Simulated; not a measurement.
# F6Rb3Ga, a composed functional: a self-consistent calculation at fixed positions

Program: an electronic-structure code (development build), plane waves with its own PAW datasets. The cell is a known structure type with other elements put in, then strained and with its atoms displaced. It was generated, and needn't be a real material.

## Input

Lengths are in Å, energies in eV and positions fractional. Keys for the starting density, mixing and convergence are left out.

```yaml
crystal:
  lattice:
    - [0.18655, 6.304, 0.025227]
    - [6.433717, 0.18655, 0.018922]
    - [3.296556, 3.227173, -4.503073]
  atoms:
    - { symbol: F, position: [0.22724, 0.208848, 0.577639] }
    - { symbol: F, position: [0.776543, 0.793325, 0.438153] }
    - { symbol: Rb, position: [0.751833, 0.244055, 0.501218] }
    - { symbol: Rb, position: [0.263207, 0.752184, 0.483747] }
    - { symbol: Rb, position: [0.509697, 0.502396, 0.991787] }
    - { symbol: F, position: [0.995031, 0.305219, 0.985791] }
    - { symbol: F, position: [0.296916, 0.004825, 0.001283] }
    - { symbol: F, position: [0.994145, 0.686932, 0.019668] }
    - { symbol: F, position: [0.704797, 0.987888, 0.005266] }
    - { symbol: Ga, position: [0.00427, 0.002439, 0.988862] }
kpoints:
  mp_grid: { grid: [4, 4, 4], shift: [0.5, 0.5, 0.5] }
magnetization:
  spin_polarized: false
scf:
  occupations: { method: fermi_dirac }
  lower_state_search: "off"
hamiltonian:
  pseudopotentials: { kind: paw }
  xc: { exchange: rpw86, correlation: lyp }
basis:
  ecutwfc: 420
```

## Result

- Free energy: -18632.4921 eV per cell, -1863.2492 eV per atom (its zero depends on the PAW datasets)
- Energy extrapolated to zero smearing: -18632.4921 eV per cell
- Valence electrons: 82
- k-points at the start of the run: 32
- Spin: not polarised

Electrons near each atom are the smooth valence density's integral over a sphere (radii in Å: F 0.96, Rb 1.40, Ga 1.40). The spheres may overlap, only waves up to 11 Å⁻¹ are summed, and the values aren't ionic charges.

| Atom | Electrons |
|---|---|
| F 1 | 6.72 |
| F 2 | 6.70 |
| Rb 3 | 7.48 |
| Rb 4 | 7.48 |
| Rb 5 | 7.44 |
| F 6 | 6.72 |
| F 7 | 6.73 |
| F 8 | 6.71 |
| F 9 | 6.75 |
| Ga 10 | 13.15 |

Long-wave Fourier components of the smooth valence density, as its integral over the cell times exp(-iG·r), in electrons:

| h k l | d, Å | Re | Im |
|---|---|---|---|
| 0 1 0 | 5.253 | 16.5 | 0.12 |
| 0 1 1 | 5.225 | 16.7 | 0.22 |
| 1 0 0 | 5.187 | 15.4 | 0.59 |
| 1 0 1 | 5.149 | 17.3 | 0.59 |
| 1 1 1 | 4.635 | 9.56 | -1.03 |
| 0 0 1 | 4.525 | 18.4 | 0.56 |
| 1 -1 0 | 4.371 | 9.39 | 0.29 |
| 1 1 0 | 3.253 | 4.37 | -1.16 |
| 1 1 2 | 3.222 | 7.11 | 2.79 |
| 0 2 1 | 3.213 | 36.4 | 0.38 |
| 2 0 1 | 3.148 | 35.4 | -0.53 |
| 1 -1 -1 | 3.146 | 5.79 | -2.63 |
| 1 -1 1 | 3.141 | 4.94 | 1.12 |
| 1 2 1 | 2.796 | -5.36 | -0.59 |

This state isn't known to be the ground state.
